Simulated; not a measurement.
# As6Mn6Pr2, r2SCAN: a self-consistent calculation at fixed positions

Program: an electronic-structure code (development build), plane waves with its own PAW datasets. The cell is a known structure type with other elements put in, then strained and with its atoms displaced. It was generated, and needn't be a real material.

## Input

Lengths are in Å, energies in eV and positions fractional. Keys for the starting density, mixing and convergence are left out.

```yaml
crystal:
  lattice:
    - [2.080647, 3.642796, 0.003854]
    - [-2.088648, 3.647416, 0.00419]
    - [-0.001659, 0.022936, 20.686225]
  atoms:
    - { symbol: As, position: [0.316728, 0.381459, 0.588262] }
    - { symbol: As, position: [0.666818, 0.64788, 0.080285] }
    - { symbol: As, position: [0.310179, 0.330864, 0.91723] }
    - { symbol: As, position: [0.692832, 0.622206, 0.420511] }
    - { symbol: Mn, position: [0.338232, 0.349466, 0.128452] }
    - { symbol: Mn, position: [0.632884, 0.714327, 0.633338] }
    - { symbol: Mn, position: [0.331896, 0.315106, 0.373226] }
    - { symbol: Mn, position: [0.67872, 0.662635, 0.862156] }
    - { symbol: Mn, position: [0.337536, 0.297741, 0.759737] }
    - { symbol: Mn, position: [0.644778, 0.656413, 0.243193] }
    - { symbol: As, position: [0.325185, 0.315714, 0.240048] }
    - { symbol: As, position: [0.639909, 0.682723, 0.750452] }
    - { symbol: Pr, position: [0.046566, 0.967334, 0.002286] }
    - { symbol: Pr, position: [0.993077, 0.989973, 0.499941] }
kpoints:
  mp_grid: { grid: [5, 5, 1], shift: [0.5, 0.5, 0.0] }
magnetization:
  spin_polarized: false
scf:
  occupations: { method: gaussian, width: 0.032 }
  lower_state_search: standard
hamiltonian:
  pseudopotentials: { kind: paw }
  xc: r2scan
basis:
  ecutwfc: 500
```

## Result

- Free energy: -66499.3964 eV per cell, -4749.9569 eV per atom (its zero depends on the PAW datasets)
- Energy extrapolated to zero smearing: -66499.3820 eV per cell
- Valence electrons: 206
- k-points at the start of the run: 13
- Spin: not polarised

Electrons near each atom are the smooth valence density's integral over a sphere (radii in Å: As 1.40, Mn 1.40, Pr 1.40). The spheres may overlap, only waves up to 11 Å⁻¹ are summed, and the values aren't ionic charges.

| Atom | Electrons |
|---|---|
| As 1 | 14.15 |
| As 2 | 14.22 |
| As 3 | 14.13 |
| As 4 | 14.21 |
| Mn 5 | 14.30 |
| Mn 6 | 14.22 |
| Mn 7 | 14.07 |
| Mn 8 | 14.22 |
| Mn 9 | 14.30 |
| Mn 10 | 14.25 |
| As 11 | 14.36 |
| As 12 | 14.48 |
| Pr 13 | 10.41 |
| Pr 14 | 10.38 |

Long-wave Fourier components of the smooth valence density, as its integral over the cell times exp(-iG·r), in electrons:

| h k l | d, Å | Re | Im |
|---|---|---|---|
| 0 0 1 | 20.686 | 2.31 | 1.75 |
| 0 0 2 | 10.343 | -9.20 | -2.18 |
| 0 0 3 | 6.895 | -6.75 | -3.91 |
| 0 0 4 | 5.171 | -6.56 | 1.81 |
| 0 0 5 | 4.137 | 12.9 | -7.32 |
| 1 1 0 | 3.645 | -53.2 | -4.14 |
| 0 1 0 | 3.623 | -53.4 | 0.95 |
| 1 0 0 | 3.616 | -54.3 | -5.17 |
| 1 1 1 | 3.591 | 5.96 | -5.88 |
| 1 1 -1 | 3.588 | -9.89 | 3.28 |
| 0 1 1 | 3.569 | -14.0 | 3.37 |
| 0 1 -1 | 3.568 | 11.9 | -5.61 |
| 1 0 1 | 3.562 | -8.60 | -5.05 |
| 1 0 -1 | 3.561 | 7.10 | -0.85 |

This state isn't known to be the ground state.
